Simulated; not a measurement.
# CoAu2, r2SCAN with spin-orbit coupling: a self-consistent calculation at fixed positions

Program: an electronic-structure code (development build), plane waves with its own PAW datasets. The cell is a known structure type with other elements put in, then strained and with its atoms displaced. It was generated, and needn't be a real material.

## Input

Lengths are in Å, energies in eV and positions fractional. Keys for the starting density, mixing and convergence are left out.

```yaml
crystal:
  lattice:
    - [3.967152, -0.017269, -0.012681]
    - [-1.998531, 3.587309, 0.009089]
    - [-0.010873, 0.002721, 3.599598]
  atoms:
    - { symbol: Co, position: [0.0115, 0.010166, 0.987947], spin: 3, spin_axis: [0.99999, -0.00435, -0.0032] }
    - { symbol: Au, position: [0.34479, 0.667448, 0.481409] }
    - { symbol: Au, position: [0.674149, 0.334867, 0.499266] }
kpoints:
  mp_grid: { grid: [5, 5, 5], shift: [0.5, 0.0, 0.5] }
magnetization:
  noncollinear: true
  spin_orbit: true
scf:
  occupations: { method: fermi_dirac }
hamiltonian:
  pseudopotentials: { kind: paw_fr }
  xc: r2scan
basis:
  ecutwfc: 500
```

## Result

- Free energy: -31404.0141 eV per cell, -10468.0047 eV per atom (its zero depends on the PAW datasets)
- Energy extrapolated to zero smearing: -31403.9977 eV per cell
- Valence electrons: 55
- k-points at the start of the run: 125
- Spin: spinor wavefunctions
- Total spin moment of the cell: about (2.1, 0.0, 0.0) μB

Electrons near each atom are the smooth valence density's integral over a sphere (radii in Å: Co 1.39, Au 1.40). The spheres may overlap, only waves up to 11 Å⁻¹ are summed, and the values aren't ionic charges. The spin moments are the program's own, under a smooth weight round each atom that overlaps its neighbours', so an atom can show some of a neighbour's spin and they needn't add up to the total.

| Atom | Electrons | Spin moment (x, y, z), μB |
|---|---|---|
| Co 1 | 16.04 | 1.96, -0.01, -0.01 |
| Au 2 | 18.46 | 0.00, 0.00, 0.00 |
| Au 3 | 18.46 | 0.00, 0.00, 0.00 |

Long-wave Fourier components of the smooth valence density, as its integral over the cell times exp(-iG·r), in electrons:

| h k l | d, Å | Re | Im |
|---|---|---|---|
| 0 0 1 | 3.599 | -13.2 | -0.60 |
| 0 1 0 | 3.579 | 0.06 | -0.77 |
| 1 -1 0 | 3.482 | 0.60 | 0.56 |
| 1 0 0 | 3.457 | -0.04 | -0.17 |
| 0 1 1 | 2.540 | 22.2 | 0.71 |
| 0 1 -1 | 2.536 | 20.2 | -2.20 |
| 1 -1 -1 | 2.510 | 19.8 | -1.91 |
| 1 0 -1 | 2.499 | 21.9 | -2.96 |
| 1 -1 1 | 2.495 | 21.6 | 0.85 |
| 1 0 1 | 2.488 | 20.2 | 0.05 |
| 1 -2 0 | 2.052 | 24.5 | -0.12 |
| 1 1 0 | 2.037 | 24.2 | -2.30 |
| 2 -1 0 | 1.984 | 23.3 | -2.32 |
| 0 0 2 | 1.800 | 19.9 | 2.70 |

This state isn't known to be the ground state.
